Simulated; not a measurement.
# YCo5, r2SCAN: a self-consistent calculation at fixed positions

Program: an electronic-structure code (development build), plane waves with its own PAW datasets. The cell is a slab in vacuum. It was generated, and needn't be a real material.

## Input

Lengths are in Å, energies in eV and positions fractional. Keys for the starting density, mixing and convergence are left out.

```yaml
crystal:
  lattice:
    - [4.813834, 0.0, 0.0]
    - [2.47268, -5.624342, 0.0]
    - [0.0, 0.0, 12.55541]
  atoms:
    - { symbol: "Y", position: [0.220621, 0.585179, 0.194431] }
    - { symbol: Co, position: [0.742557, 0.08702, 0.167382] }
    - { symbol: Co, position: [0.628452, 0.814137, 0.077952] }
    - { symbol: Co, position: [0.145493, 0.134644, 0.186079] }
    - { symbol: Co, position: [0.4368, 0.26471, 0.045074] }
    - { symbol: Co, position: [0.716372, 0.468883, 0.118898] }
kpoints:
  mp_grid: { grid: [4, 3, 1], shift: [0.0, 0.0, 0.0] }
magnetization:
  spin_polarized: false
scf:
  occupations: { method: fermi_dirac }
  lower_state_search: "off"
hamiltonian:
  pseudopotentials: { kind: paw }
  xc: r2scan
basis:
  ecutwfc: 500
```

## Result

- Free energy: -29506.3632 eV per cell, -4917.7272 eV per atom (its zero depends on the PAW datasets)
- Energy extrapolated to zero smearing: -29506.0981 eV per cell
- Valence electrons: 96
- k-points at the start of the run: 7
- Spin: not polarised

Electrons near each atom are the smooth valence density's integral over a sphere (radii in Å: Y 1.40, Co 1.39). The spheres may overlap, only waves up to 11 Å⁻¹ are summed, and the values aren't ionic charges.

| Atom | Electrons |
|---|---|
| Y 1 | 8.97 |
| Co 2 | 17.06 |
| Co 3 | 16.68 |
| Co 4 | 16.62 |
| Co 5 | 16.64 |
| Co 6 | 17.08 |

Long-wave Fourier components of the smooth valence density, as its integral over the cell times exp(-iG·r), in electrons:

| h k l | d, Å | Re | Im |
|---|---|---|---|
| 0 0 1 | 12.555 | 61.3 | -63.4 |
| 0 0 2 | 6.278 | -2.52 | -68.0 |
| 0 1 0 | 5.624 | 5.73 | -19.5 |
| 0 1 1 | 5.133 | -12.4 | -17.5 |
| 0 1 -1 | 5.133 | 14.1 | -4.87 |
| 1 1 0 | 4.444 | -5.37 | 0.56 |
| 1 0 0 | 4.407 | -17.0 | 15.2 |
| 1 1 1 | 4.189 | -11.8 | -0.04 |
| 1 1 -1 | 4.189 | -5.05 | 4.08 |
| 0 1 2 | 4.189 | -18.6 | 0.46 |
| 0 1 -2 | 4.189 | 4.08 | 6.83 |
| 0 0 3 | 4.185 | -32.4 | -27.7 |
| 1 0 1 | 4.158 | -11.6 | 16.2 |
| 1 0 -1 | 4.158 | -28.5 | 12.6 |

This state isn't known to be the ground state.
